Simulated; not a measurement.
# Ge2GdAu2, r2SCAN: a self-consistent calculation at fixed positions

Program: an electronic-structure code (development build), plane waves with its own PAW datasets. The cell is a known structure type with other elements put in, at an estimated volume. It was generated, and needn't be a real material.

## Input

Lengths are in Å, energies in eV and positions fractional. Keys for the starting density, mixing and convergence are left out.

```yaml
crystal:
  lattice:
    - [0.0, 4.338859, 0.0]
    - [4.338859, 0.0, 0.0]
    - [2.16943, 2.16943, -5.000887]
  atoms:
    - { symbol: Ge, position: [0.375, 0.375, 0.25] }
    - { symbol: Ge, position: [0.625, 0.625, 0.75] }
    - { symbol: Gd, position: [0.0, 0.0, 0.0] }
    - { symbol: Au, position: [0.75, 0.25, 0.5] }
    - { symbol: Au, position: [0.25, 0.75, 0.5] }
kpoints:
  mp_grid: { grid: [5, 5, 4], shift: [0.5, 0.5, 0.0] }
magnetization:
  spin_polarized: false
scf:
  occupations: { method: fermi_dirac, width: 0.0444 }
  lower_state_search: standard
hamiltonian:
  pseudopotentials: { kind: paw }
  xc: r2scan
basis:
  ecutwfc: 500
```

## Result

- Free energy: -44273.5047 eV per cell, -8854.7009 eV per atom (its zero depends on the PAW datasets)
- Energy extrapolated to zero smearing: -44273.4963 eV per cell
- Valence electrons: 84
- k-points at the start of the run: 33
- Spin: not polarised

Electrons near each atom are the smooth valence density's integral over a sphere (radii in Å: Ge 1.40, Gd 1.40, Au 1.40). The spheres may overlap, only waves up to 11 Å⁻¹ are summed, and the values aren't ionic charges.

| Atom | Electrons |
|---|---|
| Ge 1 | 13.33 |
| Ge 2 | 13.33 |
| Gd 3 | 15.82 |
| Au 4 | 18.21 |
| Au 5 | 18.21 |

Long-wave Fourier components of the smooth valence density, as its integral over the cell times exp(-iG·r), in electrons:

| h k l | d, Å | Re | Im |
|---|---|---|---|
| 0 0 1 | 5.001 | -17.2 | 0.00 |
| 1 0 0 | 3.981 | -2.88 | 0.00 |
| 0 1 0 | 3.981 | -2.88 | 0.00 |
| 0 1 1 | 3.981 | -2.87 | 0.00 |
| 1 0 1 | 3.981 | -2.87 | 0.00 |
| 1 1 1 | 3.068 | 6.37 | 0.00 |
| 1 -1 0 | 3.068 | 6.36 | 0.00 |
| 0 1 2 | 2.644 | 22.0 | 0.00 |
| 0 1 -1 | 2.644 | 22.0 | 0.00 |
| 1 0 -1 | 2.644 | 22.0 | 0.00 |
| 1 0 2 | 2.644 | 22.0 | 0.00 |
| 1 1 0 | 2.615 | 29.8 | 0.00 |
| 1 1 2 | 2.615 | 29.8 | 0.00 |
| 1 -1 1 | 2.615 | 29.8 | 0.00 |

This state isn't known to be the ground state.
